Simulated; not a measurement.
# In2Te3Ag2, a composed functional: a self-consistent calculation at fixed positions

Program: an electronic-structure code (development build), plane waves with its own PAW datasets. The cell is a crystal's, with a point defect. It was generated, and needn't be a real material.

## Input

Lengths are in Å, energies in eV and positions fractional. Keys for the starting density, mixing and convergence are left out.

```yaml
crystal:
  lattice:
    - [0.013731, 6.434237, 0.011904]
    - [6.460769, 0.013731, 0.04805]
    - [3.190319, 3.212357, -6.333575]
  atoms:
    - { symbol: In, position: [0.499606, 0.488929, 0.008922] }
    - { symbol: In, position: [0.268666, 0.7506, 0.505567] }
    - { symbol: Te, position: [0.391397, 0.390383, 0.749778] }
    - { symbol: Te, position: [0.610715, 0.127912, 0.243926] }
    - { symbol: Te, position: [0.146376, 0.606797, 0.261956] }
    - { symbol: Ag, position: [0.998339, 0.990913, 0.018514] }
    - { symbol: Ag, position: [0.756534, 0.247211, 0.497105] }
kpoints:
  mp_grid: { grid: [3, 3, 3], shift: [0.0, 0.5, 0.5] }
magnetization:
  spin_polarized: false
scf:
  occupations: { method: fermi_dirac }
  lower_state_search: "off"
hamiltonian:
  pseudopotentials: { kind: paw }
  xc: { exchange: pbe, correlation: vwn5 }
basis:
  ecutwfc: 420
```

## Result

- Free energy: -47717.2262 eV per cell, -6816.7466 eV per atom (its zero depends on the PAW datasets)
- Energy extrapolated to zero smearing: -47717.1837 eV per cell
- Valence electrons: 112
- k-points at the start of the run: 14
- Spin: not polarised

Electrons near each atom are the smooth valence density's integral over a sphere (radii in Å: In 1.40, Te 1.40, Ag 1.40). The spheres may overlap, only waves up to 11 Å⁻¹ are summed, and the values aren't ionic charges.

| Atom | Electrons |
|---|---|
| In 1 | 11.57 |
| In 2 | 11.51 |
| Te 3 | 14.24 |
| Te 4 | 14.27 |
| Te 5 | 14.22 |
| Ag 6 | 17.94 |
| Ag 7 | 17.97 |

Long-wave Fourier components of the smooth valence density, as its integral over the cell times exp(-iG·r), in electrons:

| h k l | d, Å | Re | Im |
|---|---|---|---|
| 0 0 1 | 6.363 | -0.66 | -16.4 |
| 0 1 0 | 5.795 | -5.43 | -15.7 |
| 1 0 0 | 5.750 | -7.30 | -4.49 |
| 1 0 1 | 5.734 | 12.6 | -14.4 |
| 0 1 1 | 5.726 | 13.3 | -5.47 |
| 1 1 1 | 4.569 | 12.6 | 3.60 |
| 1 -1 0 | 4.549 | -11.9 | 2.20 |
| 1 1 0 | 3.734 | 48.2 | 33.3 |
| 1 -1 1 | 3.715 | 48.2 | 27.4 |
| 1 1 2 | 3.688 | 43.6 | -36.9 |
| 1 -1 -1 | 3.687 | 45.0 | -33.7 |
| 0 1 -1 | 3.570 | 0.83 | 13.6 |
| 1 0 -1 | 3.547 | -0.68 | 3.31 |
| 1 0 2 | 3.536 | 15.5 | 13.4 |

This state isn't known to be the ground state.
